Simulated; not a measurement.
# Ni2HSb2, a composed functional: a self-consistent calculation at fixed positions

Program: an electronic-structure code (development build), plane waves with its own PAW datasets. The cell is a known structure type with other elements put in, then strained and with its atoms displaced. It was generated, and needn't be a real material.

## Input

Lengths are in Å, energies in eV and positions fractional. Keys for the starting density, mixing and convergence are left out.

```yaml
crystal:
  lattice:
    - [-0.021366, 4.039977, -0.123899]
    - [3.995179, -0.021366, -0.011454]
    - [2.000743, 2.158979, -4.891335]
  atoms:
    - { symbol: Ni, position: [0.706574, 0.246081, 0.488649] }
    - { symbol: Ni, position: [0.35078, 0.794591, 0.456901] }
    - { symbol: H, position: [0.063721, 0.048194, 0.941656] }
    - { symbol: Sb, position: [0.44002, 0.375844, 0.214119] }
    - { symbol: Sb, position: [0.622009, 0.569093, 0.782062] }
kpoints:
  mp_grid: { grid: [5, 5, 4], shift: [0.0, 0.5, 0.5] }
magnetization:
  spin_polarized: false
scf:
  occupations: { method: fermi_dirac }
  lower_state_search: "off"
hamiltonian:
  pseudopotentials: { kind: paw }
  xc: { exchange: slater, correlation: pbe }
basis:
  ecutwfc: 420
```

## Result

- Free energy: -24050.5043 eV per cell, -4810.1009 eV per atom (its zero depends on the PAW datasets)
- Energy extrapolated to zero smearing: -24050.4529 eV per cell
- Valence electrons: 67
- k-points at the start of the run: 50
- Spin: not polarised

Electrons near each atom are the smooth valence density's integral over a sphere (radii in Å: Ni 1.38, H 0.66, Sb 1.40). The spheres may overlap, only waves up to 11 Å⁻¹ are summed, and the values aren't ionic charges.

| Atom | Electrons |
|---|---|
| Ni 1 | 18.11 |
| Ni 2 | 18.09 |
| H 3 | 0.41 |
| Sb 4 | 14.15 |
| Sb 5 | 13.78 |

Long-wave Fourier components of the smooth valence density, as its integral over the cell times exp(-iG·r), in electrons:

| h k l | d, Å | Re | Im |
|---|---|---|---|
| 0 0 1 | 4.817 | -25.6 | -5.10 |
| 1 0 1 | 3.805 | -3.42 | 2.59 |
| 0 1 1 | 3.698 | -15.6 | -2.78 |
| 0 1 0 | 3.682 | -11.4 | -3.69 |
| 1 0 0 | 3.642 | -28.9 | 5.36 |
| 1 -1 0 | 2.854 | -8.89 | -4.90 |
| 1 1 1 | 2.823 | -5.71 | 2.81 |
| 1 0 2 | 2.591 | 2.40 | -2.31 |
| 0 1 2 | 2.510 | 6.74 | 1.47 |
| 1 -1 1 | 2.499 | 26.8 | 2.10 |
| 0 1 -1 | 2.495 | 0.07 | 2.47 |
| 1 1 2 | 2.488 | 23.4 | 0.77 |
| 1 0 -1 | 2.440 | 17.2 | -5.76 |
| 1 -1 -1 | 2.414 | 25.3 | -6.39 |

This state isn't known to be the ground state.
